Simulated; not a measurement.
# Sr2MoFeO6, r2SCAN: a self-consistent calculation at fixed positions

Program: an electronic-structure code (development build), plane waves with its own PAW datasets. The cell is strained, with displaced atoms. It was generated, and needn't be a real material.

## Input

Lengths are in Å, energies in eV and positions fractional. Keys for the starting density, mixing and convergence are left out.

```yaml
crystal:
  lattice:
    - [-0.142505, 5.559408, 0.11697]
    - [5.790087, -0.142505, 0.211057]
    - [2.674051, 2.625464, -3.835679]
  atoms:
    - { symbol: Sr, position: [0.731917, 0.21942, 0.516945] }
    - { symbol: Sr, position: [0.284797, 0.766016, 0.470354] }
    - { symbol: Mo, position: [0.525349, 0.509083, 0.006746] }
    - { symbol: Fe, position: [0.042236, 0.019805, 0.997734] }
    - { symbol: O, position: [0.20927, 0.238914, 0.548605] }
    - { symbol: O, position: [0.783057, 0.747142, 0.481905] }
    - { symbol: O, position: [0.232068, 0.241814, 0.010948] }
    - { symbol: O, position: [0.290165, 0.755568, 0.964275] }
    - { symbol: O, position: [0.765909, 0.752607, 0.02048] }
    - { symbol: O, position: [0.754057, 0.225083, 0.97873] }
kpoints:
  mp_grid: { grid: [4, 4, 5], shift: [0.0, 0.0, 0.0] }
magnetization:
  spin_polarized: false
scf:
  occupations: { method: gaussian, width: 0.0148 }
  lower_state_search: "off"
hamiltonian:
  pseudopotentials: { kind: paw }
  xc: r2scan
basis:
  ecutwfc: 500
```

## Result

- Free energy: -19981.4250 eV per cell, -1998.1425 eV per atom (its zero depends on the PAW datasets)
- Energy extrapolated to zero smearing: -19981.4248 eV per cell
- Valence electrons: 86
- k-points at the start of the run: 42
- Spin: not polarised

Electrons near each atom are the smooth valence density's integral over a sphere (radii in Å: Sr 1.40, Mo 1.40, Fe 1.40, O 0.95). The spheres may overlap, only waves up to 11 Å⁻¹ are summed, and the values aren't ionic charges.

| Atom | Electrons |
|---|---|
| Sr 1 | 8.01 |
| Sr 2 | 8.00 |
| Mo 3 | 12.72 |
| Fe 4 | 17.08 |
| O 5 | 5.69 |
| O 6 | 5.67 |
| O 7 | 5.78 |
| O 8 | 5.70 |
| O 9 | 5.68 |
| O 10 | 5.65 |

Long-wave Fourier components of the smooth valence density, as the integral over the cell of the density times exp(-iG·r), in electrons:

| h k l | d, Å | Re | Im |
|---|---|---|---|
| 0 1 0 | 4.853 | 6.75 | -0.94 |
| 1 0 0 | 4.654 | 2.96 | -1.53 |
| 0 1 1 | 4.517 | 6.34 | -0.54 |
| 1 0 1 | 4.464 | 3.72 | -1.46 |
| 1 -1 0 | 4.110 | 20.4 | 0.18 |
| 0 0 1 | 3.989 | 20.5 | 1.10 |
| 1 1 1 | 3.900 | 19.3 | -5.97 |
| 1 1 0 | 2.911 | 17.2 | -7.35 |
| 1 -1 1 | 2.893 | 18.0 | -2.70 |
| 0 2 1 | 2.886 | 18.1 | -4.70 |
| 1 -1 -1 | 2.833 | 18.9 | 0.09 |
| 2 0 1 | 2.775 | 15.7 | -7.23 |
| 1 1 2 | 2.680 | 15.9 | -0.43 |
| 1 -2 0 | 2.523 | 0.81 | 0.50 |

This state isn't known to be the ground state. Spin polarisation was switched off, and a magnetic state may lie much lower.
